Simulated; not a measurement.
# ReN3In, r2SCAN: a self-consistent calculation at fixed positions

Program: an electronic-structure code (development build), plane waves with its own PAW datasets. The cell is a known structure type with other elements put in, then strained and with its atoms displaced. It was generated, and needn't be a real material.

## Input

Lengths are in Å, energies in eV and positions fractional. Keys for the starting density, mixing and convergence are left out.

```yaml
crystal:
  lattice:
    - [4.104657, 0.109884, 0.140826]
    - [0.109884, 4.085133, 0.058255]
    - [0.140826, 0.058255, 4.009814]
  atoms:
    - { symbol: Re, position: [0.496022, 0.503279, 0.507772] }
    - { symbol: "N", position: [0.505019, 0.496907, 0.997114] }
    - { symbol: "N", position: [0.003256, 0.49805, 0.499391] }
    - { symbol: "N", position: [0.505521, 0.001966, 0.506985] }
    - { symbol: In, position: [0.007106, 0.00342, 0.99809] }
kpoints:
  mp_grid: { grid: [5, 5, 5], shift: [0.5, 0.5, 0.0] }
magnetization:
  spin_polarized: false
scf:
  occupations: { method: fermi_dirac }
  lower_state_search: "off"
hamiltonian:
  pseudopotentials: { kind: paw }
  xc: r2scan
basis:
  ecutwfc: 500
```

## Result

- Free energy: -17643.9734 eV per cell, -3528.7947 eV per atom (its zero depends on the PAW datasets)
- Energy extrapolated to zero smearing: -17643.9267 eV per cell
- Valence electrons: 43
- k-points at the start of the run: 63
- Spin: not polarised

Electrons near each atom are the smooth valence density's integral over a sphere (radii in Å: Re 1.40, N 1.02, In 1.40). The spheres may overlap, only waves up to 11 Å⁻¹ are summed, and the values aren't ionic charges.

| Atom | Electrons |
|---|---|
| Re 1 | 14.06 |
| N 2 | 4.84 |
| N 3 | 4.77 |
| N 4 | 4.79 |
| In 5 | 11.12 |

Long-wave Fourier components of the smooth valence density, as its integral over the cell times exp(-iG·r), in electrons:

| h k l | d, Å | Re | Im |
|---|---|---|---|
| 1 0 0 | 4.093 | -5.20 | -0.49 |
| 0 1 0 | 4.080 | -5.17 | -0.16 |
| 0 0 1 | 4.002 | -5.12 | 0.85 |
| 1 1 0 | 2.968 | 12.0 | -0.30 |
| 1 0 1 | 2.964 | 12.0 | -0.60 |
| 0 1 1 | 2.895 | 11.7 | -0.51 |
| 0 1 -1 | 2.820 | 11.4 | -0.09 |
| 1 -1 0 | 2.817 | 11.4 | 0.20 |
| 1 0 -1 | 2.768 | 11.1 | 0.43 |
| 1 1 1 | 2.466 | 8.22 | -0.29 |
| 1 -1 1 | 2.336 | 7.76 | -0.37 |
| 1 1 -1 | 2.309 | 7.66 | -0.89 |
| 1 -1 -1 | 2.273 | 7.54 | -0.95 |
| 2 0 0 | 2.046 | 16.0 | -0.57 |

This state isn't known to be the ground state.
